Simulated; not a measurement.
# NaSe2, PBE: a self-consistent calculation at fixed positions

Program: an electronic-structure code (development build), plane waves with its own PAW datasets. The cell is a crystal's, with a point defect. It was generated, and needn't be a real material.

## Input

Lengths are in Å, energies in eV and positions fractional. Keys for the starting density, mixing and convergence are left out.

```yaml
crystal:
  lattice:
    - [2.015532, 3.493074, -0.008041]
    - [-2.025981, 3.499107, -0.006292]
    - [0.000499, -2.344847, 6.896398]
  atoms:
    - { symbol: Na, position: [0.955156, 0.038848, 0.037529] }
    - { symbol: Se, position: [0.161954, 0.265399, 0.697825] }
    - { symbol: Se, position: [0.774538, 0.762524, 0.266344] }
kpoints:
  mp_grid: { grid: [5, 5, 3], shift: [0.0, 0.0, 0.0] }
magnetization:
  spin_polarized: false
scf:
  occupations: { method: gaussian, width: 0.0549 }
  lower_state_search: "off"
hamiltonian:
  pseudopotentials: { kind: paw }
  xc: pbe
basis:
  ecutwfc: 420
```

## Result

- Free energy: -12423.1761 eV per cell, -4141.0587 eV per atom (its zero depends on the PAW datasets)
- Energy extrapolated to zero smearing: -12423.1716 eV per cell
- Valence electrons: 41
- k-points at the start of the run: 38
- Spin: not polarised

Electrons near each atom are the smooth valence density's integral over a sphere (radii in Å: Na 1.40, Se 1.40). The spheres may overlap, only waves up to 11 Å⁻¹ are summed, and the values aren't ionic charges.

| Atom | Electrons |
|---|---|
| Na 1 | 8.31 |
| Se 2 | 14.49 |
| Se 3 | 14.63 |

Long-wave Fourier components of the smooth valence density, as its integral over the cell times exp(-iG·r), in electrons:

| h k l | d, Å | Re | Im |
|---|---|---|---|
| 0 0 1 | 6.892 | 1.74 | -2.67 |
| 0 1 0 | 3.454 | 6.55 | -1.63 |
| 1 1 -1 | 3.449 | 3.66 | 1.86 |
| 0 0 2 | 3.446 | -14.6 | -7.94 |
| 1 0 0 | 3.444 | 14.6 | 3.60 |
| 0 1 -1 | 3.320 | -15.0 | 4.40 |
| 1 0 -1 | 3.313 | -16.6 | 1.47 |
| 1 1 0 | 3.308 | -14.5 | -2.14 |
| 1 1 -2 | 2.901 | 26.5 | 0.81 |
| 0 1 1 | 2.898 | 26.4 | -2.51 |
| 1 0 1 | 2.891 | 23.5 | 5.74 |
| 0 1 -2 | 2.675 | 14.1 | -1.18 |
| 1 0 -2 | 2.673 | 6.07 | 4.27 |
| 1 1 1 | 2.664 | 16.4 | 1.11 |

This state isn't known to be the ground state.
